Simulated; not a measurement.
# Ru4Ge4Lu4, PBE: a self-consistent calculation at fixed positions

Program: an electronic-structure code (development build), plane waves with its own PAW datasets. The cell is a crystal's, with a point defect. It was generated, and needn't be a real material.

## Input

Lengths are in Å, energies in eV and positions fractional. Keys for the starting density, mixing and convergence are left out.

```yaml
crystal:
  lattice:
    - [7.016783, 0.047139, -0.032315]
    - [0.029219, 4.059854, 0.068704]
    - [-0.034356, 0.11784, 7.27605]
  atoms:
    - { symbol: Ru, position: [0.152805, 0.272778, 0.571845] }
    - { symbol: Ge, position: [0.36739, 0.778336, 0.04981] }
    - { symbol: Ru, position: [0.676106, 0.204554, 0.917678] }
    - { symbol: Ru, position: [0.807147, 0.775561, 0.418226] }
    - { symbol: Ge, position: [0.796355, 0.262097, 0.616293] }
    - { symbol: Ge, position: [0.745693, 0.739708, 0.074407] }
    - { symbol: Ge, position: [0.295874, 0.247589, 0.890664] }
    - { symbol: Ru, position: [0.227908, 0.732106, 0.405156] }
    - { symbol: Lu, position: [0.513164, 0.257329, 0.294067] }
    - { symbol: Lu, position: [0.007704, 0.762154, 0.800181] }
    - { symbol: Lu, position: [0.005119, 0.211443, 0.204348] }
    - { symbol: Lu, position: [0.493318, 0.759441, 0.693351] }
kpoints:
  mp_grid: { grid: [3, 5, 3], shift: [0.5, 0.5, 0.0] }
magnetization:
  spin_polarized: false
scf:
  occupations: { method: fermi_dirac }
  lower_state_search: "off"
hamiltonian:
  pseudopotentials: { kind: paw }
  xc: pbe
basis:
  ecutwfc: 420
```

## Result

- Free energy: -99627.7836 eV per cell, -8302.3153 eV per atom (its zero depends on the PAW datasets)
- Energy extrapolated to zero smearing: -99627.6446 eV per cell
- Valence electrons: 220
- k-points at the start of the run: 23
- Spin: not polarised

Electrons near each atom are the smooth valence density's integral over a sphere (radii in Å: Ru 1.40, Ge 1.40, Lu 1.40). The spheres may overlap, only waves up to 11 Å⁻¹ are summed, and the values aren't ionic charges.

| Atom | Electrons |
|---|---|
| Ru 1 | 15.53 |
| Ge 2 | 13.37 |
| Ru 3 | 15.58 |
| Ru 4 | 15.33 |
| Ge 5 | 13.50 |
| Ge 6 | 13.59 |
| Ge 7 | 13.44 |
| Ru 8 | 15.43 |
| Lu 9 | 22.98 |
| Lu 10 | 23.11 |
| Lu 11 | 23.04 |
| Lu 12 | 23.10 |

Long-wave Fourier components of the smooth valence density, as its integral over the cell times exp(-iG·r), in electrons:

| h k l | d, Å | Re | Im |
|---|---|---|---|
| 0 0 1 | 7.273 | -1.68 | 4.51 |
| 1 0 0 | 7.016 | 0.01 | 2.83 |
| 1 0 -1 | 5.074 | -7.59 | 4.18 |
| 1 0 1 | 5.025 | -2.00 | 4.37 |
| 0 1 0 | 4.058 | 9.47 | 0.80 |
| 0 0 2 | 3.636 | -21.0 | 4.54 |
| 0 1 1 | 3.595 | -20.6 | -1.07 |
| 1 1 0 | 3.534 | 3.27 | 0.61 |
| 2 0 0 | 3.508 | 15.9 | 2.04 |
| 0 1 -1 | 3.495 | 34.4 | 1.22 |
| 1 -1 0 | 3.491 | 1.34 | 6.73 |
| 1 0 -2 | 3.241 | -11.3 | 3.00 |
| 1 0 2 | 3.216 | 5.37 | -2.25 |
| 1 1 1 | 3.209 | -1.53 | -0.61 |

This state isn't known to be the ground state.
